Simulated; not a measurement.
# HfCaSi2O7, PBE: a self-consistent calculation at fixed positions

Program: an electronic-structure code (development build), plane waves with its own PAW datasets. The cell is a known structure type with other elements put in, then strained and with its atoms displaced. It was generated, and needn't be a real material.

## Input

Lengths are in Å, energies in eV and positions fractional. Keys for the starting density, mixing and convergence are left out.

```yaml
crystal:
  lattice:
    - [3.18591, 4.212007, -0.062716]
    - [3.210615, -4.231557, 0.150756]
    - [0.827386, 0.11042, -4.648238]
  atoms:
    - { symbol: Hf, position: [0.301827, 0.670383, 0.515267] }
    - { symbol: Ca, position: [0.688976, 0.297202, 0.499119] }
    - { symbol: Si, position: [0.208184, 0.206134, 0.099575] }
    - { symbol: Si, position: [0.783493, 0.792478, 0.914141] }
    - { symbol: O, position: [0.952592, 0.072319, 0.985325] }
    - { symbol: O, position: [0.373004, 0.386371, 0.800783] }
    - { symbol: O, position: [0.639557, 0.641291, 0.205212] }
    - { symbol: O, position: [0.318614, 0.021881, 0.269307] }
    - { symbol: O, position: [0.954981, 0.646157, 0.740707] }
    - { symbol: O, position: [0.097927, 0.430334, 0.301857] }
    - { symbol: O, position: [0.586101, 0.891603, 0.712532] }
kpoints:
  mp_grid: { grid: [4, 4, 4], shift: [0.5, 0.0, 0.5] }
magnetization:
  spin_polarized: false
scf:
  occupations: { method: gaussian, width: 0.1306 }
  lower_state_search: "off"
hamiltonian:
  pseudopotentials: { kind: paw }
  xc: pbe
basis:
  ecutwfc: 420
```

## Result

- Free energy: -22796.1641 eV per cell, -2072.3786 eV per atom (its zero depends on the PAW datasets)
- Energy extrapolated to zero smearing: -22796.1641 eV per cell
- Valence electrons: 86
- k-points at the start of the run: 32
- Spin: not polarised

Electrons near each atom are the smooth valence density's integral over a sphere (radii in Å: Hf 1.40, Ca 1.40, Si 1.40, O 0.95). The spheres may overlap, only waves up to 11 Å⁻¹ are summed, and the values aren't ionic charges.

| Atom | Electrons |
|---|---|
| Hf 1 | 24.76 |
| Ca 2 | 8.79 |
| Si 3 | 7.81 |
| Si 4 | 8.16 |
| O 5 | 6.10 |
| O 6 | 5.90 |
| O 7 | 5.95 |
| O 8 | 5.95 |
| O 9 | 6.00 |
| O 10 | 5.95 |
| O 11 | 5.92 |

Long-wave Fourier components of the smooth valence density, as its integral over the cell times exp(-iG·r), in electrons:

| h k l | d, Å | Re | Im |
|---|---|---|---|
| 0 1 0 | 5.089 | -12.9 | 14.9 |
| 1 0 0 | 5.020 | -8.18 | -15.3 |
| 0 0 1 | 4.655 | -20.5 | 2.48 |
| 1 -1 0 | 4.218 | -9.16 | 14.4 |
| 1 0 1 | 3.719 | 7.73 | 12.9 |
| 0 1 1 | 3.621 | 8.47 | -13.8 |
| 0 1 -1 | 3.274 | 18.7 | -11.5 |
| 1 -1 1 | 3.205 | 23.8 | -8.29 |
| 1 0 -1 | 3.172 | 14.0 | 15.1 |
| 1 1 0 | 3.156 | 9.93 | 1.88 |
| 1 -1 -1 | 3.051 | 27.8 | -6.73 |
| 1 1 1 | 2.834 | -29.7 | -2.03 |
| 1 -2 0 | 2.582 | 14.2 | 3.27 |
| 2 -1 0 | 2.555 | 11.8 | 6.09 |

This state isn't known to be the ground state.
